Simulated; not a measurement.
# S2TbRb, PBE: a self-consistent calculation at fixed positions

Program: an electronic-structure code (development build), plane waves with its own PAW datasets. The cell is a known structure type with other elements put in, then strained and with its atoms displaced. It was generated, and needn't be a real material.

## Input

Lengths are in Å, energies in eV and positions fractional. Keys for the starting density, mixing and convergence are left out.

```yaml
crystal:
  lattice:
    - [1.991804, 3.467894, -0.080702]
    - [-2.02862, 3.48915, -0.020776]
    - [-0.099593, -2.428383, 7.61628]
  atoms:
    - { symbol: S, position: [0.23322, 0.22203, 0.695394] }
    - { symbol: S, position: [0.753039, 0.758334, 0.275397] }
    - { symbol: Tb, position: [0.515824, 0.503953, 0.532456] }
    - { symbol: Rb, position: [0.019738, 0.93442, 0.985784] }
kpoints:
  mp_grid: { grid: [5, 5, 3], shift: [0.0, 0.0, 0.5] }
magnetization:
  spin_polarized: false
scf:
  occupations: { method: fermi_dirac }
  lower_state_search: "off"
hamiltonian:
  pseudopotentials: { kind: paw }
  xc: pbe
basis:
  ecutwfc: 420
```

## Result

- Free energy: -15016.3166 eV per cell, -3754.0791 eV per atom (its zero depends on the PAW datasets)
- Energy extrapolated to zero smearing: -15015.9060 eV per cell
- Valence electrons: 40
- k-points at the start of the run: 38
- Spin: not polarised

Electrons near each atom are the smooth valence density's integral over a sphere (radii in Å: S 1.32, Tb 1.40, Rb 1.40). The spheres may overlap, only waves up to 11 Å⁻¹ are summed, and the values aren't ionic charges.

| Atom | Electrons |
|---|---|
| S 1 | 5.50 |
| S 2 | 5.22 |
| Tb 3 | 16.85 |
| Rb 4 | 7.52 |

Long-wave Fourier components of the smooth valence density, as its integral over the cell times exp(-iG·r), in electrons:

| h k l | d, Å | Re | Im |
|---|---|---|---|
| 0 0 1 | 7.577 | -11.8 | 3.84 |
| 0 0 2 | 3.789 | 11.2 | -5.63 |
| 0 1 0 | 3.462 | -7.49 | 2.30 |
| 1 1 -1 | 3.452 | -7.39 | 0.01 |
| 1 0 0 | 3.403 | -7.34 | 0.63 |
| 1 0 -1 | 3.350 | 10.9 | 0.61 |
| 0 1 -1 | 3.332 | 10.5 | 3.92 |
| 1 1 0 | 3.298 | 10.7 | -0.86 |
| 1 1 -2 | 3.006 | 20.5 | 3.29 |
| 0 1 1 | 2.993 | 19.9 | 0.17 |
| 1 0 1 | 2.906 | 19.6 | -2.84 |
| 1 0 -2 | 2.810 | -4.87 | -4.76 |
| 0 1 -2 | 2.757 | -4.73 | -3.40 |
| 1 1 1 | 2.724 | -4.98 | 5.16 |

This state isn't known to be the ground state.
